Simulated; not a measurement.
# Nb2S2C, BLYP: a self-consistent calculation at fixed positions

Program: an electronic-structure code (development build), plane waves with its own PAW datasets. The cell is strained, with displaced atoms. It was generated, and needn't be a real material.

## Input

Lengths are in Å, energies in eV and positions fractional. Keys for the starting density, mixing and convergence are left out.

```yaml
crystal:
  lattice:
    - [1.615611, 2.794796, 0.000456]
    - [-1.613013, 2.793297, -0.000358]
    - [0.001244, -1.862551, 8.369262]
  atoms:
    - { symbol: Nb, position: [0.358856, 0.398098, 0.130913] }
    - { symbol: Nb, position: [0.648528, 0.64023, 0.892471] }
    - { symbol: S, position: [0.193773, 0.231251, 0.685819] }
    - { symbol: S, position: [0.759052, 0.775312, 0.30242] }
    - { symbol: C, position: [0.980552, 0.985681, 0.992736] }
kpoints:
  mp_grid: { grid: [6, 6, 2], shift: [0.5, 0.0, 0.5] }
magnetization:
  spin_polarized: false
scf:
  occupations: { method: fermi_dirac }
  lower_state_search: "off"
hamiltonian:
  pseudopotentials: { kind: paw }
  xc: blyp
basis:
  ecutwfc: 420
```

## Result

- Free energy: -11196.8766 eV per cell, -2239.3753 eV per atom (its zero depends on the PAW datasets)
- Energy extrapolated to zero smearing: -11196.8508 eV per cell
- Valence electrons: 42
- k-points at the start of the run: 36
- Spin: not polarised

Electrons near each atom are the smooth valence density's integral over a sphere (radii in Å: Nb 1.40, S 1.32, C 1.06). The spheres may overlap, only waves up to 11 Å⁻¹ are summed, and the values aren't ionic charges.

| Atom | Electrons |
|---|---|
| Nb 1 | 12.11 |
| Nb 2 | 12.20 |
| S 3 | 5.36 |
| S 4 | 5.68 |
| C 5 | 4.44 |

Long-wave Fourier components of the smooth valence density, as its integral over the cell times exp(-iG·r), in electrons:

| h k l | d, Å | Re | Im |
|---|---|---|---|
| 0 0 1 | 8.369 | 17.0 | -1.24 |
| 0 0 2 | 4.185 | -1.37 | -0.35 |
| 0 0 3 | 2.790 | -1.32 | 2.49 |
| 1 0 0 | 2.780 | -4.48 | 0.65 |
| 0 1 0 | 2.777 | -6.10 | 1.33 |
| 1 1 -1 | 2.777 | -7.03 | 1.03 |
| 1 0 -1 | 2.729 | -1.06 | -0.28 |
| 0 1 -1 | 2.728 | -2.89 | 0.38 |
| 1 1 0 | 2.727 | -3.24 | 0.13 |
| 1 0 1 | 2.555 | -5.74 | 2.02 |
| 1 1 -2 | 2.553 | -5.55 | 0.43 |
| 0 1 1 | 2.553 | -5.54 | 2.50 |
| 1 0 -2 | 2.443 | 11.3 | 1.10 |
| 0 1 -2 | 2.442 | 10.4 | -0.03 |

This state isn't known to be the ground state.
